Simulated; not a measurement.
# AgCd2Au, a composed functional: a self-consistent calculation at fixed positions

Program: an electronic-structure code (development build), plane waves with its own PAW datasets. The cell is disordered. It was generated, and needn't be a real material.

## Input

Lengths are in Å, energies in eV and positions fractional. Keys for the starting density, mixing and convergence are left out.

```yaml
crystal:
  lattice:
    - [3.857644, 0.161106, -0.493047]
    - [-0.684618, 4.073465, 0.350575]
    - [0.823132, 0.073894, 4.598569]
  atoms:
    - { symbol: Ag, position: [0.554344, 0.968495, 0.254727] }
    - { symbol: Cd, position: [0.673876, 0.512346, 0.889135] }
    - { symbol: Cd, position: [0.062093, 0.424225, 0.410967] }
    - { symbol: Au, position: [0.232519, 0.950362, 0.768165] }
kpoints:
  mp_grid: { grid: [5, 5, 4], shift: [0.5, 0.5, 0.0] }
magnetization:
  spin_polarized: false
scf:
  occupations: { method: fermi_dirac }
  lower_state_search: "off"
hamiltonian:
  pseudopotentials: { kind: paw }
  xc: { exchange: { slater: 0.24, b88: 0.76 }, correlation: pbe }
basis:
  ecutwfc: 420
```

## Result

- Free energy: -37095.4103 eV per cell, -9273.8526 eV per atom (its zero depends on the PAW datasets)
- Energy extrapolated to zero smearing: -37095.3931 eV per cell
- Valence electrons: 78
- k-points at the start of the run: 51
- Spin: not polarised

Electrons near each atom are the smooth valence density's integral over a sphere (radii in Å: Ag 1.40, Cd 1.40, Au 1.40). The spheres may overlap, only waves up to 11 Å⁻¹ are summed, and the values aren't ionic charges.

| Atom | Electrons |
|---|---|
| Ag 1 | 18.24 |
| Cd 2 | 18.95 |
| Cd 3 | 18.87 |
| Au 4 | 18.00 |

Long-wave Fourier components of the smooth valence density, as its integral over the cell times exp(-iG·r), in electrons:

| h k l | d, Å | Re | Im |
|---|---|---|---|
| 0 0 1 | 4.652 | -0.05 | 1.31 |
| 0 1 0 | 4.096 | -1.37 | 1.36 |
| 1 0 0 | 3.850 | -5.07 | -1.18 |
| 0 1 1 | 3.199 | -4.50 | 3.03 |
| 1 0 1 | 3.059 | -9.44 | 14.8 |
| 1 -1 0 | 3.021 | -14.9 | -6.22 |
| 0 1 -1 | 2.963 | 5.71 | 9.85 |
| 1 0 -1 | 2.882 | -19.5 | 9.24 |
| 1 1 0 | 2.630 | -14.4 | -20.0 |
| 1 -1 -1 | 2.545 | -15.1 | -32.1 |
| 1 -1 1 | 2.523 | 37.5 | -1.10 |
| 1 1 1 | 2.385 | 29.2 | 14.5 |
| 0 0 2 | 2.326 | -11.9 | 23.1 |
| 1 1 -1 | 2.205 | -1.93 | -28.1 |

This state isn't known to be the ground state.
